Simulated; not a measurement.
# Ga4Au4Ca4, a composed functional: a self-consistent calculation at fixed positions

Program: an electronic-structure code (development build), plane waves with its own PAW datasets. The cell is strained, with displaced atoms. It was generated, and needn't be a real material.

## Input

Lengths are in Å, energies in eV and positions fractional. Keys for the starting density, mixing and convergence are left out.

```yaml
crystal:
  lattice:
    - [7.323224, -0.09395, -0.090705]
    - [-0.0586, 4.549567, -0.017921]
    - [-0.096323, -0.030512, 7.774606]
  atoms:
    - { symbol: Ga, position: [0.187563, 0.262454, 0.086358] }
    - { symbol: Ga, position: [0.316576, 0.760403, 0.583968] }
    - { symbol: Ga, position: [0.671899, 0.273014, 0.419511] }
    - { symbol: Ga, position: [0.812963, 0.763034, 0.924163] }
    - { symbol: Au, position: [0.298196, 0.249205, 0.402609] }
    - { symbol: Au, position: [0.205933, 0.747097, 0.907093] }
    - { symbol: Au, position: [0.781628, 0.244696, 0.089113] }
    - { symbol: Au, position: [0.701203, 0.755198, 0.596966] }
    - { symbol: Ca, position: [0.005069, 0.255353, 0.705979] }
    - { symbol: Ca, position: [0.491756, 0.73528, 0.202787] }
    - { symbol: Ca, position: [0.512258, 0.264457, 0.808604] }
    - { symbol: Ca, position: [0.980778, 0.74979, 0.300126] }
kpoints:
  mp_grid: { grid: [3, 4, 3], shift: [0.5, 0.5, 0.5] }
magnetization:
  spin_polarized: false
scf:
  occupations: { method: fermi_dirac, width: 0.0519 }
  lower_state_search: "off"
hamiltonian:
  pseudopotentials: { kind: paw }
  xc:
    exchange: { pbe: { weight: 1.0, kappa: 1.227, mu: 0.27 } }
    correlation: lyp
basis:
  ecutwfc: 420
```

## Result

- Free energy: -75506.5928 eV per cell, -6292.2161 eV per atom (its zero depends on the PAW datasets)
- Energy extrapolated to zero smearing: -75506.5738 eV per cell
- Valence electrons: 168
- k-points at the start of the run: 18
- Spin: not polarised

Electrons near each atom are the smooth valence density's integral over a sphere (radii in Å: Ga 1.40, Au 1.40, Ca 1.40). The spheres may overlap, only waves up to 11 Å⁻¹ are summed, and the values aren't ionic charges.

| Atom | Electrons |
|---|---|
| Ga 1 | 12.08 |
| Ga 2 | 12.05 |
| Ga 3 | 12.09 |
| Ga 4 | 12.11 |
| Au 5 | 17.98 |
| Au 6 | 17.95 |
| Au 7 | 17.99 |
| Au 8 | 17.96 |
| Ca 9 | 8.46 |
| Ca 10 | 8.50 |
| Ca 11 | 8.50 |
| Ca 12 | 8.45 |

Long-wave Fourier components of the smooth valence density, as its integral over the cell times exp(-iG·r), in electrons:

| h k l | d, Å | Re | Im |
|---|---|---|---|
| 0 0 1 | 7.773 | 1.47 | -0.27 |
| 1 0 0 | 7.320 | -3.63 | 0.91 |
| 1 0 -1 | 5.396 | 21.6 | -0.26 |
| 1 0 1 | 5.264 | 20.2 | 1.95 |
| 0 1 0 | 4.548 | -1.63 | 0.10 |
| 0 1 -1 | 3.940 | 26.3 | -2.06 |
| 0 1 1 | 3.911 | -25.9 | 0.97 |
| 1 -1 0 | 3.909 | 1.57 | -0.97 |
| 0 0 2 | 3.886 | 20.8 | 0.58 |
| 1 1 0 | 3.819 | 1.03 | 2.29 |
| 2 0 0 | 3.660 | -47.6 | -2.02 |
| 1 -1 -1 | 3.501 | -9.28 | 4.77 |
| 1 -1 1 | 3.483 | -13.8 | 0.25 |
| 1 0 -2 | 3.469 | -16.5 | 1.38 |

This state isn't known to be the ground state.
